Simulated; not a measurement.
# Br6SnK2, PBE: a self-consistent calculation at fixed positions

Program: an electronic-structure code (development build), plane waves with its own PAW datasets. The cell is a known structure type with other elements put in, at an estimated volume. It was generated, and needn't be a real material.

## Input

Lengths are in Å, energies in eV and positions fractional. Keys for the starting density, mixing and convergence are left out.

```yaml
crystal:
  lattice:
    - [0.0, 5.229103, 5.229103]
    - [5.229103, 0.0, 5.229103]
    - [5.229103, 5.229103, 0.0]
  atoms:
    - { symbol: Br, position: [0.74535, 0.25465, 0.25465] }
    - { symbol: Br, position: [0.25465, 0.74535, 0.25465] }
    - { symbol: Br, position: [0.25465, 0.74535, 0.74535] }
    - { symbol: Br, position: [0.74535, 0.25465, 0.74535] }
    - { symbol: Br, position: [0.25465, 0.25465, 0.74535] }
    - { symbol: Br, position: [0.74535, 0.74535, 0.25465] }
    - { symbol: Sn, position: [0.5, 0.5, 0.5] }
    - { symbol: K, position: [0.25, 0.25, 0.25] }
    - { symbol: K, position: [0.75, 0.75, 0.75] }
kpoints:
  mp_grid: { grid: [3, 3, 3], shift: [0.0, 0.0, 0.0] }
magnetization:
  spin_polarized: false
scf:
  occupations: { method: gaussian, width: 0.0217 }
  lower_state_search: "off"
hamiltonian:
  pseudopotentials: { kind: paw }
  xc: pbe
basis:
  ecutwfc: 420
```

## Result

- Free energy: -25809.2231 eV per cell, -2867.6915 eV per atom (its zero depends on the PAW datasets)
- Energy extrapolated to zero smearing: -25809.2231 eV per cell
- Valence electrons: 74
- k-points at the start of the run: 4
- Spin: not polarised

Electrons near each atom are the smooth valence density's integral over a sphere (radii in Å: Br 1.40, Sn 1.40, K 1.40). The spheres may overlap, only waves up to 11 Å⁻¹ are summed, and the values aren't ionic charges.

| Atom | Electrons |
|---|---|
| Br 1 | 6.11 |
| Br 2 | 6.11 |
| Br 3 | 6.11 |
| Br 4 | 6.11 |
| Br 5 | 6.11 |
| Br 6 | 6.11 |
| Sn 7 | 12.30 |
| K 8 | 7.78 |
| K 9 | 7.78 |

Long-wave Fourier components of the smooth valence density, as its integral over the cell times exp(-iG·r), in electrons:

| h k l | d, Å | Re | Im |
|---|---|---|---|
| 0 0 1 | 6.038 | -12.8 | 0.00 |
| 0 1 0 | 6.038 | -12.8 | 0.00 |
| 1 0 0 | 6.038 | -12.8 | 0.00 |
| 1 1 1 | 6.038 | -12.8 | 0.00 |
| 0 1 1 | 5.229 | 7.62 | 0.00 |
| 1 0 1 | 5.229 | 7.62 | 0.00 |
| 1 1 0 | 5.229 | 7.62 | 0.00 |
| 1 2 1 | 3.697 | 13.2 | 0.00 |
| 2 1 1 | 3.697 | 13.2 | 0.00 |
| 0 1 -1 | 3.697 | 13.2 | 0.00 |
| 1 0 -1 | 3.697 | 13.2 | 0.00 |
| 1 1 2 | 3.697 | 13.2 | 0.00 |
| 1 -1 0 | 3.697 | 13.2 | 0.00 |
| 1 1 -1 | 3.153 | -8.20 | 0.00 |

This state isn't known to be the ground state.
